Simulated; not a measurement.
# Pd4F8, a composed functional: a self-consistent calculation at fixed positions

Program: an electronic-structure code (development build), plane waves with its own PAW datasets. The cell matches entry 1008246 of the Crystallography Open Database, at 0.981 times its volume per atom.

## Input

Lengths are in Å, energies in eV and positions fractional. Keys for the starting density, mixing and convergence are left out.

```yaml
crystal:
  lattice:
    - [5.295349, 0.0, 0.0]
    - [0.0, 5.295349, 0.0]
    - [0.0, 0.0, 5.295349]
  atoms:
    - { symbol: Pd, position: [0.0, 0.0, 0.0] }
    - { symbol: Pd, position: [0.5, 0.0, 0.5] }
    - { symbol: Pd, position: [0.5, 0.5, 0.0] }
    - { symbol: Pd, position: [0.0, 0.5, 0.5] }
    - { symbol: F, position: [0.344, 0.344, 0.344] }
    - { symbol: F, position: [0.156, 0.656, 0.844] }
    - { symbol: F, position: [0.844, 0.156, 0.656] }
    - { symbol: F, position: [0.656, 0.844, 0.156] }
    - { symbol: F, position: [0.658, 0.658, 0.658] }
    - { symbol: F, position: [0.842, 0.342, 0.158] }
    - { symbol: F, position: [0.158, 0.842, 0.342] }
    - { symbol: F, position: [0.342, 0.158, 0.842] }
kpoints:
  mp_grid: { grid: [4, 4, 4], shift: [0.5, 0.5, 0.5] }
magnetization:
  spin_polarized: false
scf:
  occupations: { method: fermi_dirac }
  lower_state_search: "off"
hamiltonian:
  pseudopotentials: { kind: paw }
  xc: { exchange: { rpbe: 0.72, rpw86: 0.28 }, correlation: lyp }
basis:
  ecutwfc: 420
```

## Result

- Free energy: -34446.6870 eV per cell, -2870.5572 eV per atom (its zero depends on the PAW datasets)
- Energy extrapolated to zero smearing: -34446.5528 eV per cell
- Valence electrons: 128
- k-points at the start of the run: 4
- Spin: not polarised

Electrons near each atom are the smooth valence density's integral over a sphere (radii in Å: Pd 1.40, F 0.96). The spheres may overlap, only waves up to 11 Å⁻¹ are summed, and the values aren't ionic charges.

| Atom | Electrons |
|---|---|
| Pd 1 | 17.01 |
| Pd 2 | 17.01 |
| Pd 3 | 17.01 |
| Pd 4 | 17.01 |
| F 5 | 6.67 |
| F 6 | 6.67 |
| F 7 | 6.67 |
| F 8 | 6.67 |
| F 9 | 6.67 |
| F 10 | 6.67 |
| F 11 | 6.67 |
| F 12 | 6.67 |

Long-wave Fourier components of the smooth valence density, as the integral over the cell of the density times exp(-iG·r), in electrons:

| h k l | d, Å | Re | Im |
|---|---|---|---|
| 0 1 1 | 3.744 | 0.00 | 0.12 |
| 0 1 -1 | 3.744 | 0.00 | 0.12 |
| 1 0 1 | 3.744 | 0.00 | 0.12 |
| 1 0 -1 | 3.744 | 0.00 | -0.12 |
| 1 1 0 | 3.744 | 0.00 | 0.12 |
| 1 -1 0 | 3.744 | 0.00 | 0.12 |
| 1 1 1 | 3.057 | 39.4 | -0.32 |
| 1 1 -1 | 3.057 | 39.4 | 0.32 |
| 1 -1 1 | 3.057 | 39.4 | 0.32 |
| 1 -1 -1 | 3.057 | 39.4 | -0.32 |
| 0 0 2 | 2.648 | 25.8 | 0.00 |
| 0 2 0 | 2.648 | 25.8 | 0.00 |
| 2 0 0 | 2.648 | 25.8 | 0.00 |
| 0 1 2 | 2.368 | 0.00 | -0.28 |

This state isn't known to be the ground state.
